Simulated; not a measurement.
# Li3LaBi2, PBE: a self-consistent calculation at fixed positions

Program: an electronic-structure code (development build), plane waves with its own PAW datasets. The cell is strained, with displaced atoms. It was generated, and needn't be a real material.

## Input

Lengths are in Å, energies in eV and positions fractional. Keys for the starting density, mixing and convergence are left out.

```yaml
crystal:
  lattice:
    - [4.953685, -0.192379, 0.001675]
    - [-2.643448, 3.983574, -0.045391]
    - [0.002687, -0.082549, 7.275103]
  atoms:
    - { symbol: Li, position: [0.208653, 0.547237, 0.618501] }
    - { symbol: Li, position: [0.604147, 0.271753, 0.356534] }
    - { symbol: Li, position: [0.038019, 0.035349, 0.49624] }
    - { symbol: La, position: [0.015737, 0.966652, 0.010217] }
    - { symbol: Bi, position: [0.369494, 0.736632, 0.274377] }
    - { symbol: Bi, position: [0.673052, 0.341869, 0.780436] }
kpoints:
  mp_grid: { grid: [5, 5, 3], shift: [0.5, 0.0, 0.5] }
magnetization:
  spin_polarized: false
scf:
  occupations: { method: fermi_dirac }
  lower_state_search: "off"
hamiltonian:
  pseudopotentials: { kind: paw }
  xc: pbe
basis:
  ecutwfc: 420
```

## Result

- Free energy: -31659.6401 eV per cell, -5276.6067 eV per atom (its zero depends on the PAW datasets)
- Energy extrapolated to zero smearing: -31659.6359 eV per cell
- Valence electrons: 50
- k-points at the start of the run: 38
- Spin: not polarised

Electrons near each atom are the smooth valence density's integral over a sphere (radii in Å: Li 1.40, La 1.40, Bi 1.40). The spheres may overlap, only waves up to 11 Å⁻¹ are summed, and the values aren't ionic charges.

| Atom | Electrons |
|---|---|
| Li 1 | 2.85 |
| Li 2 | 3.14 |
| Li 3 | 2.56 |
| La 4 | 8.25 |
| Bi 5 | 13.12 |
| Bi 6 | 13.08 |

Long-wave Fourier components of the smooth valence density, as its integral over the cell times exp(-iG·r), in electrons:

| h k l | d, Å | Re | Im |
|---|---|---|---|
| 0 0 1 | 7.274 | 3.20 | -1.00 |
| 1 -1 0 | 4.330 | -6.60 | -3.47 |
| 1 0 0 | 4.021 | -5.04 | -0.30 |
| 0 1 0 | 3.877 | -1.00 | 0.88 |
| 1 -1 1 | 3.741 | 17.6 | -3.06 |
| 1 -1 -1 | 3.701 | -8.11 | -6.00 |
| 0 0 2 | 3.637 | -11.0 | 5.85 |
| 1 0 -1 | 3.538 | 16.5 | -0.04 |
| 1 0 1 | 3.501 | -8.68 | 6.47 |
| 0 1 -1 | 3.454 | -11.0 | 5.02 |
| 0 1 1 | 3.390 | 17.8 | -6.09 |
| 1 -1 2 | 2.802 | 16.9 | -2.91 |
| 1 -1 -2 | 2.768 | 9.36 | 3.14 |
| 1 0 -2 | 2.714 | 16.4 | 2.85 |

This state isn't known to be the ground state.
